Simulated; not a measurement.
# N4Cl4Sr8, r2SCAN: a self-consistent calculation at fixed positions

Program: an electronic-structure code (development build), plane waves with its own PAW datasets. The cell is a slab in vacuum. It was generated, and needn't be a real material.

## Input

Lengths are in Å, energies in eV and positions fractional. Keys for the starting density, mixing and convergence are left out.

```yaml
crystal:
  lattice:
    - [7.381334, 0.0, 0.0]
    - [-1.096644, -3.831503, 0.0]
    - [0.0, 0.0, 20.347547]
  atoms:
    - { symbol: "N", position: [0.47589, 0.652888, 0.066358] }
    - { symbol: "N", position: [0.38636, 0.070921, 0.221466] }
    - { symbol: "N", position: [0.315767, 0.417576, 0.379525] }
    - { symbol: "N", position: [0.239968, 0.867684, 0.54124] }
    - { symbol: Cl, position: [0.927551, 0.351684, 0.137782] }
    - { symbol: Cl, position: [0.825812, 0.726627, 0.298984] }
    - { symbol: Cl, position: [0.743529, 0.150521, 0.453767] }
    - { symbol: Cl, position: [0.692735, 0.578957, 0.609933] }
    - { symbol: Sr, position: [0.708445, 0.271613, 0.022814] }
    - { symbol: Sr, position: [0.598828, 0.695783, 0.17673] }
    - { symbol: Sr, position: [0.529105, 0.058945, 0.324714] }
    - { symbol: Sr, position: [0.4549, 0.488024, 0.489571] }
    - { symbol: Sr, position: [0.253483, 0.069444, 0.094124] }
    - { symbol: Sr, position: [0.156247, 0.418304, 0.272548] }
    - { symbol: Sr, position: [0.083318, 0.880805, 0.422404] }
    - { symbol: Sr, position: [0.012396, 0.226428, 0.587934] }
kpoints:
  mp_grid: { grid: [3, 5, 1], shift: [0.5, 0.0, 0.0] }
magnetization:
  spin_polarized: false
scf:
  occupations: { method: fermi_dirac }
  lower_state_search: "off"
hamiltonian:
  pseudopotentials: { kind: paw }
  xc: r2scan
basis:
  ecutwfc: 500
```

## Result

- Free energy: -34336.0120 eV per cell, -2146.0007 eV per atom (its zero depends on the PAW datasets)
- Energy extrapolated to zero smearing: -34335.9144 eV per cell
- Valence electrons: 128
- k-points at the start of the run: 8
- Spin: not polarised

Electrons near each atom are the smooth valence density's integral over a sphere (radii in Å: N 1.02, Cl 1.28, Sr 1.40). The spheres may overlap, only waves up to 11 Å⁻¹ are summed, and the values aren't ionic charges.

| Atom | Electrons |
|---|---|
| N 1 | 4.65 |
| N 2 | 4.70 |
| N 3 | 4.72 |
| N 4 | 4.56 |
| Cl 5 | 6.28 |
| Cl 6 | 6.30 |
| Cl 7 | 6.28 |
| Cl 8 | 6.23 |
| Sr 9 | 8.02 |
| Sr 10 | 8.17 |
| Sr 11 | 8.19 |
| Sr 12 | 8.12 |
| Sr 13 | 8.07 |
| Sr 14 | 8.12 |
| Sr 15 | 8.10 |
| Sr 16 | 7.99 |

Long-wave Fourier components of the smooth valence density, as the integral over the cell of the density times exp(-iG·r), in electrons:

| h k l | d, Å | Re | Im |
|---|---|---|---|
| 0 0 1 | 20.348 | -23.0 | -52.6 |
| 0 0 2 | 10.174 | 14.4 | -16.5 |
| 1 0 0 | 7.096 | -10.0 | -1.33 |
| 0 0 3 | 6.782 | -1.74 | -2.17 |
| 1 0 1 | 6.701 | -13.3 | 15.7 |
| 1 0 -1 | 6.701 | -0.33 | -3.14 |
| 1 0 2 | 5.820 | 3.40 | 1.21 |
| 1 0 -2 | 5.820 | -5.65 | 1.67 |
| 0 0 4 | 5.087 | -2.85 | -15.6 |
| 1 0 3 | 4.903 | -1.92 | 12.5 |
| 1 0 -3 | 4.903 | 4.07 | 2.36 |
| 1 0 4 | 4.134 | -13.5 | 0.13 |
| 1 0 -4 | 4.134 | -4.05 | 0.29 |
| 0 0 5 | 4.069 | 0.56 | -6.86 |

This state isn't known to be the ground state.
